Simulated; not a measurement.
# Zn2Cr4Br8, r2SCAN: a self-consistent calculation at fixed positions

Program: an electronic-structure code (development build), plane waves with its own PAW datasets. The cell is a known structure type with other elements put in, at an estimated volume. It was generated, and needn't be a real material.

## Input

Lengths are in Å, energies in eV and positions fractional. Keys for the starting density, mixing and convergence are left out.

```yaml
crystal:
  lattice:
    - [0.0, 5.51164, 5.51164]
    - [5.51164, 0.0, 5.51164]
    - [5.51164, 5.51164, 0.0]
  atoms:
    - { symbol: Zn, position: [0.125, 0.125, 0.125] }
    - { symbol: Zn, position: [0.875, 0.875, 0.875] }
    - { symbol: Cr, position: [0.5, 0.5, 0.5] }
    - { symbol: Cr, position: [0.0, 0.5, 0.5] }
    - { symbol: Cr, position: [0.5, 0.5, 0.0] }
    - { symbol: Cr, position: [0.5, 0.0, 0.5] }
    - { symbol: Br, position: [0.2675, 0.2675, 0.2675] }
    - { symbol: Br, position: [0.3025, 0.7325, 0.7325] }
    - { symbol: Br, position: [0.2675, 0.2675, 0.6975] }
    - { symbol: Br, position: [0.7325, 0.3025, 0.7325] }
    - { symbol: Br, position: [0.6975, 0.2675, 0.2675] }
    - { symbol: Br, position: [0.7325, 0.7325, 0.7325] }
    - { symbol: Br, position: [0.2675, 0.6975, 0.2675] }
    - { symbol: Br, position: [0.7325, 0.7325, 0.3025] }
kpoints:
  mp_grid: { grid: [3, 3, 3], shift: [0.0, 0.0, 0.0] }
magnetization:
  spin_polarized: false
scf:
  occupations: { method: fermi_dirac }
  lower_state_search: "off"
hamiltonian:
  pseudopotentials: { kind: paw }
  xc: r2scan
basis:
  ecutwfc: 500
```

## Result

- Free energy: -42522.3408 eV per cell, -3037.3101 eV per atom (its zero depends on the PAW datasets)
- Energy extrapolated to zero smearing: -42521.9134 eV per cell
- Valence electrons: 136
- k-points at the start of the run: 4
- Spin: not polarised

Electrons near each atom are the smooth valence density's integral over a sphere (radii in Å: Zn 1.40, Cr 1.40, Br 1.40). The spheres may overlap, only waves up to 11 Å⁻¹ are summed, and the values aren't ionic charges.

| Atom | Electrons |
|---|---|
| Zn 1 | 10.96 |
| Zn 2 | 10.96 |
| Cr 3 | 13.19 |
| Cr 4 | 13.19 |
| Cr 5 | 13.19 |
| Cr 6 | 13.19 |
| Br 7 | 6.19 |
| Br 8 | 6.19 |
| Br 9 | 6.19 |
| Br 10 | 6.19 |
| Br 11 | 6.19 |
| Br 12 | 6.19 |
| Br 13 | 6.19 |
| Br 14 | 6.19 |

Long-wave Fourier components of the smooth valence density, as its integral over the cell times exp(-iG·r), in electrons:

| h k l | d, Å | Re | Im |
|---|---|---|---|
| 0 0 1 | 6.364 | -17.3 | 0.00 |
| 0 1 0 | 6.364 | -17.3 | 0.00 |
| 1 0 0 | 6.364 | -17.3 | 0.00 |
| 1 1 1 | 6.364 | 17.3 | 0.00 |
| 1 2 1 | 3.897 | -20.5 | 0.00 |
| 2 1 1 | 3.897 | -20.5 | 0.00 |
| 0 1 -1 | 3.897 | 20.5 | 0.00 |
| 1 0 -1 | 3.897 | 20.5 | 0.00 |
| 1 1 2 | 3.897 | -20.5 | 0.00 |
| 1 -1 0 | 3.897 | 20.5 | 0.00 |
| 0 1 2 | 3.324 | -31.0 | 0.00 |
| 0 2 1 | 3.324 | -31.0 | 0.00 |
| 1 0 2 | 3.324 | -31.0 | 0.00 |
| 1 1 -1 | 3.324 | 31.0 | 0.00 |

This state isn't known to be the ground state.
